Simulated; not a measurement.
# UO2, PBE +U with spin-orbit coupling: a self-consistent calculation at fixed positions

Program: an electronic-structure code (development build), plane waves with its own PAW datasets. The cell is a known structure type with other elements put in, at an estimated volume. It was generated, and needn't be a real material.

## Input

Lengths are in Å, energies in eV and positions fractional. Keys for the starting density, mixing and convergence are left out.

```yaml
crystal:
  lattice:
    - [0.0, 2.76338053, 2.76338053]
    - [2.76338053, 0.0, 2.76338053]
    - [2.76338053, 2.76338053, 0.0]
  atoms:
    - { symbol: U, position: [0.0, 0.0, 0.0] }
    - { symbol: O, position: [0.25, 0.25, 0.25] }
    - { symbol: O, position: [0.75, 0.75, 0.75] }
kpoints:
  mp_grid: { grid: [6, 6, 6], shift: [0.0, 0.0, 0.0] }
magnetization:
  noncollinear: true
  spin_orbit: true
scf:
  occupations: { method: fermi_dirac }
hamiltonian:
  pseudopotentials: { kind: paw_fr }
  xc: pbe
  hubbard:
    projectors: all-electron-ortho-atomic
    sites: [{ species: U, l: f, u_eff: 6.56 }]
basis:
  ecutwfc: 420
```

## Result

- Free energy: -15312.3669 eV per cell, -5104.1223 eV per atom (its zero depends on the PAW datasets)
- Energy extrapolated to zero smearing: -15312.3669 eV per cell
- Valence electrons: 26
- k-points at the start of the run: 112 (the crystal's symmetry wasn't imposed)
- Spin: spinor wavefunctions, with every site's spin moment under 0.01 μB

Electrons near each atom are the smooth valence density's integral over a sphere (radii in Å: U 1.40, O 0.95). The spheres may overlap, only waves up to 11 Å⁻¹ are summed, and the values aren't ionic charges.

| Atom | Electrons |
|---|---|
| U 1 | 10.75 |
| O 2 | 5.75 |
| O 3 | 5.75 |

Eigenvalues of the Hubbard occupation matrices (spin and orbital together):

- U 1 5f: 0.03 0.03 0.03 0.03 0.03 0.03 0.03 0.03 0.04 0.04 0.10 0.10 0.99 0.99

Long-wave Fourier components of the smooth valence density, as the integral over the cell of the density times exp(-iG·r), in electrons:

| h k l | d, Å | Re | Im |
|---|---|---|---|
| 0 0 1 | 3.191 | 6.03 | 0.00 |
| 0 1 0 | 3.191 | 6.01 | 0.00 |
| 1 0 0 | 3.191 | 6.01 | 0.00 |
| 1 1 1 | 3.191 | 6.01 | 0.00 |
| 0 1 1 | 2.763 | -3.91 | 0.00 |
| 1 0 1 | 2.763 | -3.91 | 0.00 |
| 1 1 0 | 2.763 | -3.91 | 0.00 |
| 1 2 1 | 1.954 | 7.81 | 0.00 |
| 2 1 1 | 1.954 | 7.81 | 0.00 |
| 0 1 -1 | 1.954 | 7.78 | 0.00 |
| 1 0 -1 | 1.954 | 7.78 | 0.00 |
| 1 1 2 | 1.954 | 7.78 | 0.00 |
| 1 -1 0 | 1.954 | 7.81 | 0.00 |
| 0 1 2 | 1.666 | 0.87 | 0.00 |

A later search on this cell and these settings reached a state 231 meV per atom lower, so the state above isn't the ground state. An open f shell has many self-consistent states, and a run often ends in a higher one.
